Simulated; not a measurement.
# Sb3V2B, HSE06: a self-consistent calculation at fixed positions

Program: an electronic-structure code (development build), plane waves with its own PAW datasets. The cell is a known structure type with other elements put in, then strained and with its atoms displaced. It was generated, and needn't be a real material.

## Input

Lengths are in Å, energies in eV and positions fractional. Keys for the starting density, mixing and convergence are left out.

```yaml
crystal:
  lattice:
    - [3.871889, -0.122131, 0.121577]
    - [-0.122131, 3.81691, 0.003657]
    - [0.267845, 0.008056, 8.850355]
  atoms:
    - { symbol: Sb, position: [0.978362, 0.450733, 0.390022] }
    - { symbol: Sb, position: [0.506858, 0.021982, 0.623169] }
    - { symbol: V, position: [0.05415, 0.414052, 0.71695], spin: 2.0 }
    - { symbol: V, position: [0.539204, 0.980915, 0.261808], spin: -2.0 }
    - { symbol: Sb, position: [0.474723, 0.471843, 0.012796] }
    - { symbol: B, position: [0.995089, 0.990637, 0.98229] }
kpoints:
  mp_grid: { grid: [5, 5, 2], shift: [0, 0, 0] }
magnetization:
  spin_polarized: true
scf:
  occupations: { method: fermi_dirac }
hamiltonian:
  pseudopotentials: { kind: paw }
  xc: hse06
basis:
  ecutwfc: 420
```

## Result

- Free energy: -25441.0674 eV per cell, -4240.1779 eV per atom (its zero depends on the PAW datasets)
- Energy extrapolated to zero smearing: -25441.0298 eV per cell
- Valence electrons: 74
- k-points at the start of the run: 26
- Spin: collinear
- Total spin moment of the cell: about 0.3 μB

Electrons near each atom are the smooth valence density's integral over a sphere (radii in Å: Sb 1.40, V 1.40, B 1.15). The spheres may overlap, only waves up to 11 Å⁻¹ are summed, and the values aren't ionic charges. The spin moments are the program's own, from other spheres that don't overlap.

| Atom | Electrons | Spin moment, μB |
|---|---|---|
| Sb 1 | 13.11 | 0.16 |
| Sb 2 | 13.22 | -0.10 |
| V 3 | 11.96 | 2.16 |
| V 4 | 11.78 | -2.18 |
| Sb 5 | 12.99 | 0.02 |
| B 6 | 2.17 | 0.06 |

Long-wave Fourier components of the smooth valence density, as its integral over the cell times exp(-iG·r), in electrons:

| h k l | d, Å | Re | Im |
|---|---|---|---|
| 0 0 1 | 8.838 | -7.57 | -0.16 |
| 0 0 2 | 4.419 | -4.00 | -4.28 |
| 1 0 0 | 3.861 | -8.98 | -0.58 |
| 0 1 0 | 3.811 | -6.84 | -10.3 |
| 1 0 1 | 3.621 | -4.17 | 2.63 |
| 0 1 1 | 3.506 | -2.31 | -0.23 |
| 0 1 -1 | 3.494 | -11.6 | 5.42 |
| 1 0 -1 | 3.460 | -15.4 | -7.31 |
| 1 0 2 | 3.001 | -7.63 | 14.2 |
| 0 0 3 | 2.946 | 26.4 | -1.60 |
| 0 1 2 | 2.893 | -10.9 | -9.86 |
| 0 1 -2 | 2.879 | -9.33 | 11.9 |
| 1 0 -2 | 2.822 | -2.55 | -14.6 |
| 1 -1 0 | 2.803 | -19.4 | 9.42 |

This state isn't known to be the ground state.
